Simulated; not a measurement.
# Ba3V2O8, PBE: a self-consistent calculation at fixed positions

Program: an electronic-structure code (development build), plane waves with its own PAW datasets. The cell is strained, with displaced atoms. It was generated, and needn't be a real material.

## Input

Lengths are in Å, energies in eV and positions fractional. Keys for the starting density, mixing and convergence are left out.

```yaml
crystal:
  lattice:
    - [2.90940033, 1.68837095, 7.15324504]
    - [-2.94713714, 1.67260173, 7.17232522]
    - [-0.03252495, -3.37068904, 7.16507019]
  atoms:
    - { symbol: Ba, position: [0.01003921, 0.98073763, 0.00016938] }
    - { symbol: Ba, position: [0.80663583, 0.77641221, 0.80349681] }
    - { symbol: Ba, position: [0.21561876, 0.20786682, 0.19500548] }
    - { symbol: V, position: [0.58062252, 0.60231575, 0.60353134] }
    - { symbol: V, position: [0.39084705, 0.43281116, 0.39171328] }
    - { symbol: O, position: [0.66819635, 0.68220167, 0.68140474] }
    - { symbol: O, position: [0.3121001, 0.34121907, 0.34437468] }
    - { symbol: O, position: [0.71722461, 0.24548761, 0.72945528] }
    - { symbol: O, position: [0.73224494, 0.70895889, 0.26409259] }
    - { symbol: O, position: [0.24979943, 0.73691769, 0.7116401] }
    - { symbol: O, position: [0.28232382, 0.7399753, 0.29262183] }
    - { symbol: O, position: [0.76386501, 0.26828107, 0.2890452] }
    - { symbol: O, position: [0.27858988, 0.26705851, 0.76185037] }
kpoints:
  mp_grid: { grid: [4, 4, 4], shift: [0.0, 0.0, 0.0] }
magnetization:
  spin_polarized: false
scf:
  occupations: { method: gaussian, width: 0.0498 }
  lower_state_search: "off"
hamiltonian:
  pseudopotentials: { kind: paw }
  xc: pbe
basis:
  ecutwfc: 420
```

## Result

- Free energy: -28228.9028 eV per cell, -2171.4541 eV per atom (its zero depends on the PAW datasets)
- Energy extrapolated to zero smearing: -28228.9028 eV per cell
- Valence electrons: 104
- k-points at the start of the run: 36
- Spin: not polarised

Electrons near each atom are the smooth valence density's integral over a sphere (radii in Å: Ba 1.40, V 1.40, O 0.95). The spheres may overlap, only waves up to 11 Å⁻¹ are summed, and the values aren't ionic charges.

| Atom | Electrons |
|---|---|
| Ba 1 | 7.34 |
| Ba 2 | 7.37 |
| Ba 3 | 7.36 |
| V 4 | 14.83 |
| V 5 | 15.35 |
| O 6 | 5.65 |
| O 7 | 5.85 |
| O 8 | 5.65 |
| O 9 | 5.72 |
| O 10 | 5.77 |
| O 11 | 5.87 |
| O 12 | 5.60 |
| O 13 | 5.62 |

Long-wave Fourier components of the smooth valence density, as its integral over the cell times exp(-iG·r), in electrons:

| h k l | d, Å | Re | Im |
|---|---|---|---|
| 1 1 1 | 7.163 | 0.28 | -0.06 |
| 1 0 0 | 4.936 | -15.6 | -2.35 |
| 0 1 0 | 4.926 | -17.6 | 2.98 |
| 0 0 1 | 4.918 | -16.3 | 0.45 |
| 0 1 1 | 4.602 | 8.71 | 0.23 |
| 1 1 0 | 4.570 | 9.06 | -0.12 |
| 1 0 1 | 4.565 | 7.58 | -0.11 |
| 1 2 1 | 3.691 | -15.5 | 3.81 |
| 1 1 2 | 3.682 | -17.0 | 0.91 |
| 2 1 1 | 3.679 | -16.4 | -1.55 |
| 2 2 2 | 3.582 | -23.6 | 0.75 |
| 1 2 2 | 3.291 | 19.9 | 0.69 |
| 2 2 1 | 3.272 | 18.1 | 0.83 |
| 2 1 2 | 3.266 | 19.4 | 2.24 |

This state isn't known to be the ground state.
